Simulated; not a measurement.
# Ge3Ag3Ca3, a composed functional: a self-consistent calculation at fixed positions

Program: an electronic-structure code (development build), plane waves with its own PAW datasets. The cell is a known structure type with other elements put in, then strained and with its atoms displaced. It was generated, and needn't be a real material.

## Input

Lengths are in Å, energies in eV and positions fractional. Keys for the starting density, mixing and convergence are left out.

```yaml
crystal:
  lattice:
    - [7.173435, -0.030004, -0.133164]
    - [-3.612702, 5.970704, -0.053638]
    - [-0.078896, -0.082246, 4.38042]
  atoms:
    - { symbol: Ge, position: [0.376328, 0.693652, 0.048487] }
    - { symbol: Ge, position: [0.658767, 0.385667, 0.036585] }
    - { symbol: Ag, position: [0.305959, 0.070368, 0.949053] }
    - { symbol: Ag, position: [0.674573, 0.718821, 0.936682] }
    - { symbol: Ag, position: [0.992177, 0.265673, 0.992153] }
    - { symbol: Ca, position: [0.554225, 0.993594, 0.516408] }
    - { symbol: Ca, position: [0.362902, 0.390339, 0.54076] }
    - { symbol: Ca, position: [0.966617, 0.601222, 0.537966] }
    - { symbol: Ge, position: [0.972598, 0.985153, 0.49222] }
kpoints:
  mp_grid: { grid: [3, 3, 4], shift: [0.5, 0.0, 0.0] }
magnetization:
  spin_polarized: false
scf:
  occupations: { method: fermi_dirac }
  lower_state_search: "off"
hamiltonian:
  pseudopotentials: { kind: paw }
  xc: { exchange: { b88: 0.53, pbe: 0.47 }, correlation: lyp }
basis:
  ecutwfc: 420
```

## Result

- Free energy: -41154.1459 eV per cell, -4572.6829 eV per atom (its zero depends on the PAW datasets)
- Energy extrapolated to zero smearing: -41154.0543 eV per cell
- Valence electrons: 129
- k-points at the start of the run: 19
- Spin: not polarised

Electrons near each atom are the smooth valence density's integral over a sphere (radii in Å: Ge 1.40, Ag 1.40, Ca 1.40). The spheres may overlap, only waves up to 11 Å⁻¹ are summed, and the values aren't ionic charges.

| Atom | Electrons |
|---|---|
| Ge 1 | 13.41 |
| Ge 2 | 13.33 |
| Ag 3 | 18.25 |
| Ag 4 | 18.56 |
| Ag 5 | 18.04 |
| Ca 6 | 8.60 |
| Ca 7 | 8.68 |
| Ca 8 | 8.57 |
| Ge 9 | 12.94 |

Long-wave Fourier components of the smooth valence density, as its integral over the cell times exp(-iG·r), in electrons:

| h k l | d, Å | Re | Im |
|---|---|---|---|
| 1 -1 0 | 6.168 | 15.9 | 2.87 |
| 1 0 0 | 6.116 | -5.22 | 2.09 |
| 0 1 0 | 5.952 | 4.21 | -2.85 |
| 0 0 1 | 4.376 | 33.8 | 9.32 |
| 1 0 -1 | 3.649 | -15.9 | 1.21 |
| 0 1 -1 | 3.593 | -9.15 | -8.86 |
| 1 -1 -1 | 3.588 | -4.20 | -3.13 |
| 2 -1 0 | 3.585 | 2.41 | 15.6 |
| 1 -1 1 | 3.550 | 2.59 | 10.2 |
| 1 -2 0 | 3.486 | 13.1 | -9.78 |
| 1 0 1 | 3.475 | -15.8 | 0.23 |
| 0 1 1 | 3.461 | -11.4 | -1.84 |
| 1 1 0 | 3.458 | -3.28 | -26.1 |
| 2 -2 0 | 3.084 | -11.6 | 1.31 |

This state isn't known to be the ground state.
